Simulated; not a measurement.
# Yb6Sn6Rh5Fe, r2SCAN: a self-consistent calculation at fixed positions

Program: an electronic-structure code (development build), plane waves with its own PAW datasets. The cell is a crystal's, with a point defect. It was generated, and needn't be a real material.

## Input

Lengths are in Å, energies in eV and positions fractional. Keys for the starting density, mixing and convergence are left out.

```yaml
crystal:
  lattice:
    - [3.938778, 6.653043, -0.092711]
    - [-3.653712, 6.436362, 3.677208]
    - [0.013122, -0.111771, 7.566802]
  atoms:
    - { symbol: Yb, position: [0.431563, 0.593863, 0.177104] }
    - { symbol: Yb, position: [0.41671, 0.605172, 0.704005] }
    - { symbol: Yb, position: [0.581533, 0.995429, 0.017173] }
    - { symbol: Yb, position: [0.611324, 0.983947, 0.505758] }
    - { symbol: Yb, position: [0.002202, 0.402816, 0.300901] }
    - { symbol: Yb, position: [0.02865, 0.375675, 0.826493] }
    - { symbol: Sn, position: [0.72752, 0.257439, 0.126244] }
    - { symbol: Sn, position: [0.749495, 0.278324, 0.619182] }
    - { symbol: Sn, position: [0.269654, 0.019298, 0.231406] }
    - { symbol: Sn, position: [0.256069, 0.038475, 0.719528] }
    - { symbol: Sn, position: [0.99524, 0.73354, 0.377781] }
    - { symbol: Sn, position: [0.019307, 0.73605, 0.901756] }
    - { symbol: Rh, position: [0.334104, 0.338346, 0.097529] }
    - { symbol: Rh, position: [0.324829, 0.333611, 0.573376] }
    - { symbol: Rh, position: [0.684534, 0.658837, 0.419331] }
    - { symbol: Fe, position: [0.65678, 0.689127, 0.913313] }
    - { symbol: Rh, position: [0.007464, 0.009796, 0.990473] }
    - { symbol: Rh, position: [0.015347, 0.987584, 0.494547] }
kpoints:
  mp_grid: { grid: [3, 3, 3], shift: [0.0, 0.0, 0.5] }
magnetization:
  spin_polarized: false
scf:
  occupations: { method: fermi_dirac }
  lower_state_search: "off"
hamiltonian:
  pseudopotentials: { kind: paw }
  xc: r2scan
basis:
  ecutwfc: 500
```

## Result

- Free energy: -155639.1546 eV per cell, -8646.6197 eV per atom (its zero depends on the PAW datasets)
- Energy extrapolated to zero smearing: -155638.6659 eV per cell
- Valence electrons: 329
- k-points at the start of the run: 14
- Spin: not polarised

Electrons near each atom are the smooth valence density's integral over a sphere (radii in Å: Yb 1.40, Sn 1.40, Rh 1.40, Fe 1.40). The spheres may overlap, only waves up to 11 Å⁻¹ are summed, and the values aren't ionic charges.

| Atom | Electrons |
|---|---|
| Yb 1 | 22.12 |
| Yb 2 | 22.05 |
| Yb 3 | 22.11 |
| Yb 4 | 22.08 |
| Yb 5 | 22.14 |
| Yb 6 | 22.13 |
| Sn 7 | 12.39 |
| Sn 8 | 12.36 |
| Sn 9 | 12.45 |
| Sn 10 | 12.48 |
| Sn 11 | 12.38 |
| Sn 12 | 12.37 |
| Rh 13 | 16.40 |
| Rh 14 | 16.34 |
| Rh 15 | 16.38 |
| Fe 16 | 15.53 |
| Rh 17 | 16.41 |
| Rh 18 | 16.33 |

Long-wave Fourier components of the smooth valence density, as its integral over the cell times exp(-iG·r), in electrons:

| h k l | d, Å | Re | Im |
|---|---|---|---|
| 1 0 0 | 6.698 | -8.84 | -3.37 |
| 0 0 1 | 6.580 | 4.48 | -4.93 |
| 1 1 0 | 6.566 | -15.4 | -9.38 |
| 0 1 1 | 6.475 | -1.75 | 1.22 |
| 0 1 0 | 6.456 | -5.23 | -3.25 |
| 1 0 -1 | 5.472 | -10.4 | -6.87 |
| 1 1 1 | 5.341 | 7.71 | 3.35 |
| 1 -1 -1 | 4.180 | 6.33 | 3.29 |
| 1 0 1 | 4.175 | 1.23 | -5.01 |
| 1 1 -1 | 4.169 | -2.58 | -6.04 |
| 1 2 1 | 4.059 | -5.24 | -7.30 |
| 2 1 0 | 3.864 | 4.69 | -23.2 |
| 1 -1 0 | 3.797 | 18.2 | 39.3 |
| 0 1 2 | 3.782 | 26.2 | 3.30 |

This state isn't known to be the ground state.
